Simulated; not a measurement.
# CeB6, r2SCAN: a self-consistent calculation at fixed positions

Program: an electronic-structure code (development build), plane waves with its own PAW datasets. The cell is strained, with displaced atoms. It was generated, and needn't be a real material.

## Input

Lengths are in Å, energies in eV and positions fractional. Keys for the starting density, mixing and convergence are left out.

```yaml
crystal:
  lattice:
    - [4.141134, -0.012115, 0.025866]
    - [-0.012115, 4.171683, 0.004771]
    - [0.025866, 0.004771, 4.162205]
  atoms:
    - { symbol: Ce, position: [0.557324, 0.551319, 0.487047] }
    - { symbol: B, position: [0.961958, 0.021405, 0.311917] }
    - { symbol: B, position: [0.98173, 0.982539, 0.691277] }
    - { symbol: B, position: [0.283792, 0.072389, 0.045392] }
    - { symbol: B, position: [0.699402, 0.980891, 0.007903] }
    - { symbol: B, position: [0.005938, 0.321239, 0.98768] }
    - { symbol: B, position: [0.978543, 0.733141, 0.979951] }
kpoints:
  mp_grid: { grid: [4, 4, 4], shift: [0.0, 0.5, 0.0] }
magnetization:
  spin_polarized: false
scf:
  occupations: { method: fermi_dirac }
  lower_state_search: standard
hamiltonian:
  pseudopotentials: { kind: paw }
  xc: r2scan
basis:
  ecutwfc: 500
```

## Result

- Free energy: -7531.0824 eV per cell, -1075.8689 eV per atom (its zero depends on the PAW datasets)
- Energy extrapolated to zero smearing: -7530.9970 eV per cell
- Valence electrons: 30
- k-points at the start of the run: 32
- Spin: not polarised

Electrons near each atom are the smooth valence density's integral over a sphere (radii in Å: Ce 1.40, B 1.15). The spheres may overlap, only waves up to 11 Å⁻¹ are summed, and the values aren't ionic charges.

| Atom | Electrons |
|---|---|
| Ce 1 | 9.31 |
| B 2 | 3.67 |
| B 3 | 3.65 |
| B 4 | 3.44 |
| B 5 | 3.70 |
| B 6 | 3.48 |
| B 7 | 3.77 |

Long-wave Fourier components of the smooth valence density, as the integral over the cell of the density times exp(-iG·r), in electrons:

| h k l | d, Å | Re | Im |
|---|---|---|---|
| 0 1 0 | 4.172 | 0.21 | 1.76 |
| 0 0 1 | 4.162 | -0.37 | -0.82 |
| 1 0 0 | 4.141 | 0.51 | 3.38 |
| 1 0 1 | 2.954 | 5.05 | -0.83 |
| 0 1 1 | 2.950 | 4.44 | -1.84 |
| 1 -1 0 | 2.947 | 6.65 | 0.23 |
| 0 1 -1 | 2.943 | 5.32 | -1.52 |
| 1 1 0 | 2.930 | 3.60 | -1.96 |
| 1 0 -1 | 2.917 | 5.01 | -2.36 |
| 1 -1 1 | 2.414 | -3.69 | -0.30 |
| 1 1 1 | 2.408 | -5.18 | 1.87 |
| 1 -1 -1 | 2.397 | -4.00 | 0.19 |
| 1 1 -1 | 2.384 | -4.04 | 1.96 |
| 0 2 0 | 2.086 | 2.60 | -1.05 |

This state isn't known to be the ground state. Spin polarisation was switched off, and a magnetic state may lie much lower.
